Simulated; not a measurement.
# SrCl2Te2I2Bi2, PBEsol: a self-consistent calculation at fixed positions

Program: an electronic-structure code (development build), plane waves with its own PAW datasets. The cell is a stack of two films. It was generated, and needn't be a real material.

## Input

Lengths are in Å, energies in eV and positions fractional. Keys for the starting density, mixing and convergence are left out.

```yaml
crystal:
  lattice:
    - [4.211817, 0.075567, 0.033514]
    - [-0.124422, -6.758695, -0.173001]
    - [0.096993, 0.304085, 11.424414]
  atoms:
    - { symbol: Sr, position: [0.125057, 0.986686, 0.183323] }
    - { symbol: Cl, position: [0.622405, 0.82028, 0.066459] }
    - { symbol: Cl, position: [0.112525, 0.318274, 0.062817] }
    - { symbol: Te, position: [0.680709, 0.588645, 0.352254] }
    - { symbol: Te, position: [0.177346, 0.596705, 0.690215] }
    - { symbol: I, position: [0.182776, 0.888035, 0.459972] }
    - { symbol: I, position: [0.666899, 0.881906, 0.803598] }
    - { symbol: Bi, position: [0.687018, 0.16807, 0.570357] }
    - { symbol: Bi, position: [0.165427, 0.178103, 0.914445] }
kpoints:
  mp_grid: { grid: [4, 3, 2], shift: [0.5, 0.5, 0.5] }
magnetization:
  spin_polarized: false
scf:
  occupations: { method: fermi_dirac }
  lower_state_search: "off"
hamiltonian:
  pseudopotentials: { kind: paw }
  xc: pbesol
basis:
  ecutwfc: 420
```

## Result

- Free energy: -58763.1156 eV per cell, -6529.2351 eV per atom (its zero depends on the PAW datasets)
- Energy extrapolated to zero smearing: -58763.0268 eV per cell
- Valence electrons: 120
- k-points at the start of the run: 12
- Spin: not polarised

Electrons near each atom are the smooth valence density's integral over a sphere (radii in Å: Sr 1.40, Cl 1.28, Te 1.40, I 1.40, Bi 1.40). The spheres may overlap, only waves up to 11 Å⁻¹ are summed, and the values aren't ionic charges.

| Atom | Electrons |
|---|---|
| Sr 1 | 8.09 |
| Cl 2 | 6.24 |
| Cl 3 | 6.87 |
| Te 4 | 13.99 |
| Te 5 | 13.95 |
| I 6 | 15.03 |
| I 7 | 15.01 |
| Bi 8 | 12.65 |
| Bi 9 | 13.48 |

Long-wave Fourier components of the smooth valence density, as its integral over the cell times exp(-iG·r), in electrons:

| h k l | d, Å | Re | Im |
|---|---|---|---|
| 0 0 1 | 11.412 | -9.85 | 13.0 |
| 0 1 0 | 6.748 | 18.9 | 13.5 |
| 0 1 -1 | 5.945 | 3.62 | -17.1 |
| 0 0 2 | 5.706 | 3.99 | 7.05 |
| 0 1 1 | 5.681 | 8.92 | -7.89 |
| 0 1 -2 | 4.473 | 21.9 | -20.2 |
| 0 1 2 | 4.250 | 3.77 | -14.3 |
| 1 0 0 | 4.209 | 4.98 | -4.04 |
| 1 0 1 | 3.969 | 5.88 | -6.80 |
| 1 0 -1 | 3.930 | 1.96 | -4.08 |
| 0 0 3 | 3.804 | -3.64 | -11.0 |
| 1 -1 0 | 3.630 | 5.39 | 5.42 |
| 1 1 0 | 3.516 | -3.47 | -8.84 |
| 1 -1 1 | 3.501 | -2.37 | 5.08 |

This state isn't known to be the ground state.
